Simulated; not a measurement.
# Lu2Sn2C2, PBE: a self-consistent calculation at fixed positions

Program: an electronic-structure code (development build), plane waves with its own PAW datasets. The cell is a known structure type with other elements put in, at an estimated volume. It was generated, and needn't be a real material.

## Input

Lengths are in Å, energies in eV and positions fractional. Keys for the starting density, mixing and convergence are left out.

```yaml
crystal:
  lattice:
    - [3.810367, 0.0, 0.0]
    - [0.0, 3.810367, 0.0]
    - [0.0, 0.0, 7.788203]
  atoms:
    - { symbol: Lu, position: [0.25, 0.25, 0.6713] }
    - { symbol: Lu, position: [0.75, 0.75, 0.3287] }
    - { symbol: Sn, position: [0.25, 0.25, 0.052] }
    - { symbol: Sn, position: [0.75, 0.75, 0.948] }
    - { symbol: C, position: [0.25, 0.25, 0.3365] }
    - { symbol: C, position: [0.75, 0.75, 0.6635] }
kpoints:
  mp_grid: { grid: [5, 5, 3], shift: [0.5, 0.5, 0.5] }
magnetization:
  spin_polarized: false
scf:
  occupations: { method: fermi_dirac, width: 0.1085 }
  lower_state_search: "off"
hamiltonian:
  pseudopotentials: { kind: paw }
  xc: pbe
basis:
  ecutwfc: 420
```

## Result

- Free energy: -42014.2108 eV per cell, -7002.3685 eV per atom (its zero depends on the PAW datasets)
- Energy extrapolated to zero smearing: -42014.1735 eV per cell
- Valence electrons: 86
- k-points at the start of the run: 12
- Spin: not polarised

Electrons near each atom are the smooth valence density's integral over a sphere (radii in Å: Lu 1.40, Sn 1.40, C 1.06). The spheres may overlap, only waves up to 11 Å⁻¹ are summed, and the values aren't ionic charges.

| Atom | Electrons |
|---|---|
| Lu 1 | 22.78 |
| Lu 2 | 22.78 |
| Sn 3 | 12.57 |
| Sn 4 | 12.57 |
| C 5 | 3.52 |
| C 6 | 3.52 |

Long-wave Fourier components of the smooth valence density, as its integral over the cell times exp(-iG·r), in electrons:

| h k l | d, Å | Re | Im |
|---|---|---|---|
| 0 0 1 | 7.788 | -2.01 | 0.00 |
| 0 0 2 | 3.894 | -8.56 | 0.00 |
| 0 1 1 | 3.423 | 21.9 | 0.00 |
| 0 1 -1 | 3.423 | -21.9 | 0.00 |
| 1 0 1 | 3.423 | 21.9 | 0.00 |
| 1 0 -1 | 3.423 | -21.9 | 0.00 |
| 0 1 2 | 2.724 | -32.2 | 0.00 |
| 0 1 -2 | 2.724 | 32.2 | 0.00 |
| 1 0 2 | 2.724 | -32.2 | 0.00 |
| 1 0 -2 | 2.724 | 32.2 | 0.00 |
| 1 1 0 | 2.694 | -51.0 | 0.00 |
| 1 -1 0 | 2.694 | 51.0 | 0.00 |
| 0 0 3 | 2.596 | 43.4 | 0.00 |
| 1 1 1 | 2.546 | 3.34 | 0.00 |

This state isn't known to be the ground state.
